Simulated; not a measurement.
# Sr2F2Zn2P2, r2SCAN: a self-consistent calculation at fixed positions

Program: an electronic-structure code (development build), plane waves with its own PAW datasets. The cell is strained, with displaced atoms. It was generated, and needn't be a real material.

## Input

Lengths are in Å, energies in eV and positions fractional. Keys for the starting density, mixing and convergence are left out.

```yaml
crystal:
  lattice:
    - [3.957103, -0.000145, 0.000613]
    - [-0.000145, 3.96089, -0.000387]
    - [0.001371, -0.000866, 8.844986]
  atoms:
    - { symbol: Sr, position: [0.255748, 0.222034, 0.346036] }
    - { symbol: Sr, position: [0.758218, 0.804323, 0.65939] }
    - { symbol: F, position: [0.222387, 0.797948, 0.503511] }
    - { symbol: F, position: [0.746525, 0.257347, 0.508756] }
    - { symbol: Zn, position: [0.270116, 0.726067, 0.989943] }
    - { symbol: Zn, position: [0.784189, 0.248994, 0.010607] }
    - { symbol: P, position: [0.760975, 0.753072, 0.165423] }
    - { symbol: P, position: [0.256942, 0.257714, 0.853551] }
kpoints:
  mp_grid: { grid: [5, 5, 2], shift: [0.0, 0.5, 0.0] }
magnetization:
  spin_polarized: false
scf:
  occupations: { method: fermi_dirac }
  lower_state_search: "off"
hamiltonian:
  pseudopotentials: { kind: paw }
  xc: r2scan
basis:
  ecutwfc: 500
```

## Result

- Free energy: -16909.8965 eV per cell, -2113.7371 eV per atom (its zero depends on the PAW datasets)
- Energy extrapolated to zero smearing: -16909.8965 eV per cell
- Valence electrons: 68
- k-points at the start of the run: 26
- Spin: not polarised

Electrons near each atom are the smooth valence density's integral over a sphere (radii in Å: Sr 1.40, F 0.96, Zn 1.40, P 1.39). The spheres may overlap, only waves up to 11 Å⁻¹ are summed, and the values aren't ionic charges.

| Atom | Electrons |
|---|---|
| Sr 1 | 8.14 |
| Sr 2 | 8.12 |
| F 3 | 6.80 |
| F 4 | 6.79 |
| Zn 5 | 11.57 |
| Zn 6 | 11.55 |
| P 7 | 4.69 |
| P 8 | 4.82 |

Long-wave Fourier components of the smooth valence density, as its integral over the cell times exp(-iG·r), in electrons:

| h k l | d, Å | Re | Im |
|---|---|---|---|
| 0 0 1 | 8.845 | 4.27 | 0.33 |
| 0 0 2 | 4.423 | 24.7 | -0.59 |
| 0 1 0 | 3.961 | 3.21 | -0.65 |
| 1 0 0 | 3.957 | 1.95 | -0.06 |
| 0 1 -1 | 3.615 | 1.19 | -0.38 |
| 0 1 1 | 3.615 | -10.1 | 0.75 |
| 1 0 1 | 3.612 | -4.18 | -0.34 |
| 1 0 -1 | 3.612 | 3.92 | -0.29 |
| 0 1 -2 | 2.951 | -9.56 | 0.08 |
| 0 1 2 | 2.950 | 8.10 | -1.87 |
| 1 0 2 | 2.949 | 15.6 | -1.68 |
| 1 0 -2 | 2.949 | -12.7 | 0.20 |
| 0 0 3 | 2.948 | 11.0 | 1.35 |
| 1 -1 0 | 2.800 | -14.4 | 1.48 |

This state isn't known to be the ground state.
